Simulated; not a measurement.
# NbO6Ba2Eu, r2SCAN +U: a self-consistent calculation at fixed positions

Program: an electronic-structure code (development build), plane waves with its own PAW datasets. The cell is a known structure type with other elements put in, then strained and with its atoms displaced. It was generated, and needn't be a real material.

## Input

Lengths are in Å, energies in eV and positions fractional. Keys for the starting density, mixing and convergence are left out.

```yaml
crystal:
  lattice:
    - [-0.007297, 5.891369, -0.043861]
    - [5.927194, -0.007297, -0.021938]
    - [2.975495, 2.973119, -4.26535]
  atoms:
    - { symbol: Nb, position: [0.531011, 0.515438, 0.960517], spin: 1.0 }
    - { symbol: O, position: [0.289657, 0.240349, 0.999141], spin: 0.0 }
    - { symbol: O, position: [0.240717, 0.676987, 0.003765], spin: 0.0 }
    - { symbol: O, position: [0.687318, 0.761428, 0.000535], spin: 0.0 }
    - { symbol: O, position: [0.758777, 0.275981, 0.006636], spin: 0.0 }
    - { symbol: Ba, position: [0.75824, 0.24419, 0.515518], spin: 0.0 }
    - { symbol: Ba, position: [0.249724, 0.74915, 0.494357], spin: 0.0 }
    - { symbol: O, position: [0.2388, 0.256146, 0.496808], spin: 0.0 }
    - { symbol: O, position: [0.742765, 0.735447, 0.527296], spin: 0.0 }
    - { symbol: Eu, position: [0.972862, 0.986661, 0.029952], spin: -7.0 }
kpoints:
  mp_grid: { grid: [4, 4, 4], shift: [0.5, 0.5, 0.5] }
magnetization:
  spin_polarized: true
scf:
  occupations: { method: fermi_dirac }
hamiltonian:
  pseudopotentials: { kind: paw }
  xc: r2scan
  hubbard:
    projectors: all-electron-ortho-atomic
    sites:
      - { species: Eu, l: f, u_eff: 2.04 }
      - { species: Nb, l: d, u_eff: 1.21 }
    double_counting: amf
basis:
  ecutwfc: 500
```

## Result

- Free energy: -28699.9896 eV per cell, -2869.9990 eV per atom (its zero depends on the PAW datasets)
- Energy extrapolated to zero smearing: -28699.9896 eV per cell
- Valence electrons: 86
- k-points at the start of the run: 32
- Spin: collinear
- Total spin moment of the cell: about -6.0 μB

Electrons near each atom are the smooth valence density's integral over a sphere (radii in Å: Nb 1.40, O 0.95, Ba 1.40, Eu 1.40). The spheres may overlap, only waves up to 11 Å⁻¹ are summed, and the values aren't ionic charges. The spin moments are the program's own, from other spheres that don't overlap.

| Atom | Electrons | Spin moment, μB |
|---|---|---|
| Nb 1 | 12.36 | 0.00 |
| O 2 | 5.76 | 0.01 |
| O 3 | 5.76 | 0.01 |
| O 4 | 5.82 | 0.01 |
| O 5 | 5.81 | 0.01 |
| Ba 6 | 7.39 | 0.00 |
| Ba 7 | 7.37 | 0.00 |
| O 8 | 5.68 | 0.01 |
| O 9 | 5.89 | 0.01 |
| Eu 10 | 15.05 | -5.75 |

Long-wave Fourier components of the smooth valence density, as its integral over the cell times exp(-iG·r), in electrons:

| h k l | d, Å | Re | Im |
|---|---|---|---|
| 0 1 1 | 4.872 | 1.20 | -3.05 |
| 1 0 1 | 4.869 | -1.54 | -0.87 |
| 0 1 0 | 4.838 | 0.40 | 1.33 |
| 1 0 0 | 4.802 | 1.15 | 3.58 |
| 0 0 1 | 4.232 | 20.3 | 0.71 |
| 1 -1 0 | 4.184 | 20.1 | 3.32 |
| 1 1 1 | 4.173 | 20.1 | 1.36 |
| 1 1 2 | 2.995 | 13.2 | 0.46 |
| 1 -1 1 | 2.983 | 13.4 | 2.16 |
| 1 -1 -1 | 2.967 | 12.6 | 0.92 |
| 0 2 1 | 2.963 | 15.7 | -1.81 |
| 1 1 0 | 2.948 | 12.6 | 0.39 |
| 2 0 1 | 2.945 | 15.1 | -0.43 |
| 1 0 2 | 2.559 | 3.28 | -3.80 |

This state isn't known to be the ground state.
